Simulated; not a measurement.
# Re2Ti2, PBE: a self-consistent calculation at fixed positions

Program: an electronic-structure code (development build), plane waves with its own PAW datasets. The cell is disordered. It was generated, and needn't be a real material.

## Input

Lengths are in Å, energies in eV and positions fractional. Keys for the starting density, mixing and convergence are left out.

```yaml
crystal:
  lattice:
    - [3.346678, 0.483846, 0.020935]
    - [-0.186464, 4.365096, -0.287122]
    - [-0.314676, -0.055878, 4.390564]
  atoms:
    - { symbol: Re, position: [0.384144, 0.68358, 0.596626] }
    - { symbol: Re, position: [0.03174, 0.669593, 0.073208] }
    - { symbol: Ti, position: [0.719108, 0.196388, 0.826212] }
    - { symbol: Ti, position: [0.167159, 0.180241, 0.348407] }
kpoints:
  mp_grid: { grid: [5, 4, 4], shift: [0.5, 0.0, 0.0] }
magnetization:
  spin_polarized: false
scf:
  occupations: { method: fermi_dirac }
  lower_state_search: "off"
hamiltonian:
  pseudopotentials: { kind: paw }
  xc: pbe
basis:
  ecutwfc: 420
```

## Result

- Free energy: -26733.7067 eV per cell, -6683.4267 eV per atom (its zero depends on the PAW datasets)
- Energy extrapolated to zero smearing: -26733.6369 eV per cell
- Valence electrons: 54
- k-points at the start of the run: 42
- Spin: not polarised

Electrons near each atom are the smooth valence density's integral over a sphere (radii in Å: Re 1.40, Ti 1.40). The spheres may overlap, only waves up to 11 Å⁻¹ are summed, and the values aren't ionic charges.

| Atom | Electrons |
|---|---|
| Re 1 | 13.94 |
| Re 2 | 13.95 |
| Ti 3 | 11.27 |
| Ti 4 | 11.45 |

Long-wave Fourier components of the smooth valence density, as its integral over the cell times exp(-iG·r), in electrons:

| h k l | d, Å | Re | Im |
|---|---|---|---|
| 0 0 1 | 4.382 | -0.27 | 2.09 |
| 0 1 0 | 4.346 | -2.90 | 2.74 |
| 1 0 0 | 3.359 | 4.62 | -7.16 |
| 0 1 -1 | 3.198 | -1.21 | 1.56 |
| 0 1 1 | 2.985 | -1.92 | 0.43 |
| 1 1 0 | 2.790 | 6.68 | 2.01 |
| 1 0 -1 | 2.745 | 17.2 | 19.7 |
| 1 0 1 | 2.592 | -0.27 | -0.96 |
| 1 -1 0 | 2.543 | -6.44 | 2.70 |
| 1 1 -1 | 2.460 | 0.55 | 0.21 |
| 1 1 1 | 2.260 | -4.16 | 21.1 |
| 1 -1 -1 | 2.204 | -2.36 | 0.79 |
| 1 -1 1 | 2.195 | -12.3 | -16.2 |
| 0 0 2 | 2.191 | 0.21 | 0.29 |

This state isn't known to be the ground state.
